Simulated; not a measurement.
# Ga2Sr4, r2SCAN: a self-consistent calculation at fixed positions

Program: an electronic-structure code (development build), plane waves with its own PAW datasets. The cell is a known structure type with other elements put in, at an estimated volume. It was generated, and needn't be a real material.

## Input

Lengths are in Å, energies in eV and positions fractional. Keys for the starting density, mixing and convergence are left out.

```yaml
crystal:
  lattice:
    - [0.0, 0.0, 6.002696]
    - [3.792788, -3.792788, 3.001348]
    - [3.792788, 3.792788, -3.001348]
  atoms:
    - { symbol: Ga, position: [0.25, 0.0, 0.0] }
    - { symbol: Ga, position: [0.75, 0.0, 0.0] }
    - { symbol: Sr, position: [0.66, 0.5, 0.82] }
    - { symbol: Sr, position: [0.16, 0.18, 0.5] }
    - { symbol: Sr, position: [0.34, 0.5, 0.18] }
    - { symbol: Sr, position: [0.84, 0.82, 0.5] }
kpoints:
  mp_grid: { grid: [4, 4, 4], shift: [0.0, 0.5, 0.5] }
magnetization:
  spin_polarized: false
scf:
  occupations: { method: fermi_dirac }
  lower_state_search: "off"
hamiltonian:
  pseudopotentials: { kind: paw }
  xc: r2scan
basis:
  ecutwfc: 500
```

## Result

- Free energy: -21800.7780 eV per cell, -3633.4630 eV per atom (its zero depends on the PAW datasets)
- Energy extrapolated to zero smearing: -21800.6689 eV per cell
- Valence electrons: 66
- k-points at the start of the run: 11
- Spin: not polarised

Electrons near each atom are the smooth valence density's integral over a sphere (radii in Å: Ga 1.40, Sr 1.40). The spheres may overlap, only waves up to 11 Å⁻¹ are summed, and the values aren't ionic charges.

| Atom | Electrons |
|---|---|
| Ga 1 | 12.03 |
| Ga 2 | 12.03 |
| Sr 3 | 8.13 |
| Sr 4 | 8.13 |
| Sr 5 | 8.13 |
| Sr 6 | 8.13 |

Long-wave Fourier components of the smooth valence density, as its integral over the cell times exp(-iG·r), in electrons:

| h k l | d, Å | Re | Im |
|---|---|---|---|
| 0 0 1 | 5.364 | 14.6 | 0.00 |
| 0 1 0 | 5.364 | 14.6 | 0.00 |
| 0 1 1 | 3.793 | 10.5 | 0.00 |
| 0 1 -1 | 3.793 | 10.5 | 0.00 |
| 2 1 -1 | 3.001 | -0.08 | 0.00 |
| 1 0 1 | 2.953 | -13.9 | 0.00 |
| 1 0 -2 | 2.953 | 13.9 | 0.00 |
| 1 1 1 | 2.953 | 13.9 | 0.00 |
| 1 1 -2 | 2.953 | -13.9 | 0.00 |
| 1 2 0 | 2.953 | -13.9 | 0.00 |
| 1 2 -1 | 2.953 | 13.9 | 0.00 |
| 1 -1 0 | 2.953 | 13.9 | 0.00 |
| 1 -1 -1 | 2.953 | -13.9 | 0.00 |
| 0 0 2 | 2.682 | 19.5 | 0.00 |

This state isn't known to be the ground state.
